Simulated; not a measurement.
# Ge2Cl10, a composed functional: a self-consistent calculation at fixed positions

Program: an electronic-structure code (development build), plane waves with its own PAW datasets. The cell is a known structure type with other elements put in, then strained and with its atoms displaced. It was generated, and needn't be a real material.

## Input

Lengths are in Å, energies in eV and positions fractional. Keys for the starting density, mixing and convergence are left out.

```yaml
crystal:
  lattice:
    - [7.433627, -0.019591, 0.036841]
    - [-3.73378, 6.238695, 0.07227]
    - [0.039453, 0.112145, 7.859431]
  atoms:
    - { symbol: Ge, position: [0.697473, 0.358414, 0.777359] }
    - { symbol: Ge, position: [0.297742, 0.669505, 0.255236] }
    - { symbol: Cl, position: [0.836102, 0.676536, 0.786393] }
    - { symbol: Cl, position: [0.119823, 0.833622, 0.235171] }
    - { symbol: Cl, position: [0.335596, 0.160579, 0.75898] }
    - { symbol: Cl, position: [0.193574, 0.333834, 0.262569] }
    - { symbol: Cl, position: [0.855935, 0.17679, 0.728207] }
    - { symbol: Cl, position: [0.693061, 0.814245, 0.252352] }
    - { symbol: Cl, position: [0.693451, 0.315542, 0.441586] }
    - { symbol: Cl, position: [0.311474, 0.669872, 0.988176] }
    - { symbol: Cl, position: [0.665276, 0.339564, 0.024656] }
    - { symbol: Cl, position: [0.379579, 0.698614, 0.52704] }
kpoints:
  mp_grid: { grid: [3, 3, 3], shift: [0.0, 0.5, 0.5] }
magnetization:
  spin_polarized: false
scf:
  occupations: { method: methfessel_paxton, width: 0.0239 }
  lower_state_search: "off"
hamiltonian:
  pseudopotentials: { kind: paw }
  xc: { exchange: r2scan, correlation: pbe }
basis:
  ecutwfc: 500
```

## Result

- Free energy: -19446.1221 eV per cell, -1620.5102 eV per atom (its zero depends on the PAW datasets)
- Energy extrapolated to zero smearing: -19446.1218 eV per cell
- Valence electrons: 98
- k-points at the start of the run: 14
- Spin: not polarised

Electrons near each atom are the smooth valence density's integral over a sphere (radii in Å: Ge 1.40, Cl 1.28). The spheres may overlap, only waves up to 11 Å⁻¹ are summed, and the values aren't ionic charges.

| Atom | Electrons |
|---|---|
| Ge 1 | 13.80 |
| Ge 2 | 13.39 |
| Cl 3 | 6.39 |
| Cl 4 | 6.20 |
| Cl 5 | 6.15 |
| Cl 6 | 6.25 |
| Cl 7 | 6.16 |
| Cl 8 | 6.05 |
| Cl 9 | 6.02 |
| Cl 10 | 6.29 |
| Cl 11 | 6.46 |
| Cl 12 | 6.17 |

Long-wave Fourier components of the smooth valence density, as its integral over the cell times exp(-iG·r), in electrons:

| h k l | d, Å | Re | Im |
|---|---|---|---|
| 0 0 1 | 7.857 | 3.12 | -2.14 |
| 1 -1 0 | 6.399 | -18.4 | -3.08 |
| 1 0 0 | 6.367 | -11.4 | 1.56 |
| 0 1 0 | 6.227 | -18.6 | 1.92 |
| 1 0 1 | 5.004 | -25.6 | 0.25 |
| 1 -1 -1 | 4.976 | -22.2 | -6.61 |
| 0 1 1 | 4.950 | 21.9 | 0.09 |
| 1 -1 1 | 4.947 | 21.9 | -6.73 |
| 1 0 -1 | 4.891 | 26.6 | 1.68 |
| 0 1 -1 | 4.813 | -27.9 | 0.15 |
| 0 0 2 | 3.928 | -30.6 | 6.53 |
| 2 -1 0 | 3.717 | 28.4 | -0.32 |
| 1 -2 0 | 3.633 | 28.0 | 0.85 |
| 1 1 0 | 3.616 | 27.5 | -1.78 |

This state isn't known to be the ground state.
